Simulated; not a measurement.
# Cu3CaS2Sb3Ti2, a composed functional: a self-consistent calculation at fixed positions

Program: an electronic-structure code (development build), plane waves with its own PAW datasets. The cell is a stack of two films. It was generated, and needn't be a real material.

## Input

Lengths are in Å, energies in eV and positions fractional. Keys for the starting density, mixing and convergence are left out.

```yaml
crystal:
  lattice:
    - [8.041483, -0.022087, -0.124331]
    - [-0.514061, 3.849091, -0.073]
    - [-0.110089, -0.150516, 7.366148]
  atoms:
    - { symbol: Cu, position: [0.156548, 0.974964, 0.073922] }
    - { symbol: Cu, position: [0.269087, 0.527294, 0.289222] }
    - { symbol: Ca, position: [0.704087, 0.750018, 0.194027] }
    - { symbol: S, position: [0.44337, 0.15037, 0.244904] }
    - { symbol: S, position: [0.991675, 0.373378, 0.188022] }
    - { symbol: Sb, position: [0.289449, 0.630828, 0.84771] }
    - { symbol: Sb, position: [0.516343, 0.165438, 0.572141] }
    - { symbol: Ti, position: [0.61328, 0.635967, 0.849551] }
    - { symbol: Ti, position: [0.19756, 0.140532, 0.577226] }
    - { symbol: Sb, position: [0.904453, 0.194219, 0.856937] }
    - { symbol: Cu, position: [0.907932, 0.661791, 0.572125] }
kpoints:
  mp_grid: { grid: [3, 5, 3], shift: [0.5, 0.0, 0.5] }
magnetization:
  spin_polarized: false
scf:
  occupations: { method: fermi_dirac }
  lower_state_search: "off"
hamiltonian:
  pseudopotentials: { kind: paw }
  xc: { exchange: r2scan, correlation: pbesol }
basis:
  ecutwfc: 500
```

## Result

- Free energy: -48089.9326 eV per cell, -4371.8121 eV per atom (its zero depends on the PAW datasets)
- Energy extrapolated to zero smearing: -48089.8113 eV per cell
- Valence electrons: 148
- k-points at the start of the run: 23
- Spin: not polarised

Electrons near each atom are the smooth valence density's integral over a sphere (radii in Å: Cu 1.40, Ca 1.40, S 1.32, Sb 1.40, Ti 1.40). The spheres may overlap, only waves up to 11 Å⁻¹ are summed, and the values aren't ionic charges.

| Atom | Electrons |
|---|---|
| Cu 1 | 18.65 |
| Cu 2 | 18.73 |
| Ca 3 | 8.50 |
| S 4 | 5.53 |
| S 5 | 5.45 |
| Sb 6 | 13.34 |
| Sb 7 | 13.27 |
| Ti 8 | 10.85 |
| Ti 9 | 10.76 |
| Sb 10 | 13.11 |
| Cu 11 | 18.23 |

Long-wave Fourier components of the smooth valence density, as its integral over the cell times exp(-iG·r), in electrons:

| h k l | d, Å | Re | Im |
|---|---|---|---|
| 1 0 0 | 7.964 | 10.5 | -23.6 |
| 0 0 1 | 7.359 | 1.48 | 5.51 |
| 1 0 -1 | 5.503 | 24.0 | -7.75 |
| 1 0 1 | 5.311 | -13.3 | -4.46 |
| 2 0 0 | 3.982 | -15.2 | 2.07 |
| 0 1 0 | 3.845 | -7.28 | 8.74 |
| 0 0 2 | 3.679 | -2.96 | -11.8 |
| 1 -1 0 | 3.663 | 10.6 | -4.89 |
| 2 0 -1 | 3.556 | -1.86 | -34.7 |
| 0 1 -1 | 3.468 | 8.12 | 4.07 |
| 2 0 1 | 3.451 | -24.2 | -0.17 |
| 1 0 -2 | 3.386 | 12.4 | 17.3 |
| 0 1 1 | 3.351 | 12.1 | 7.78 |
| 1 -1 1 | 3.310 | 11.0 | 16.0 |

This state isn't known to be the ground state.
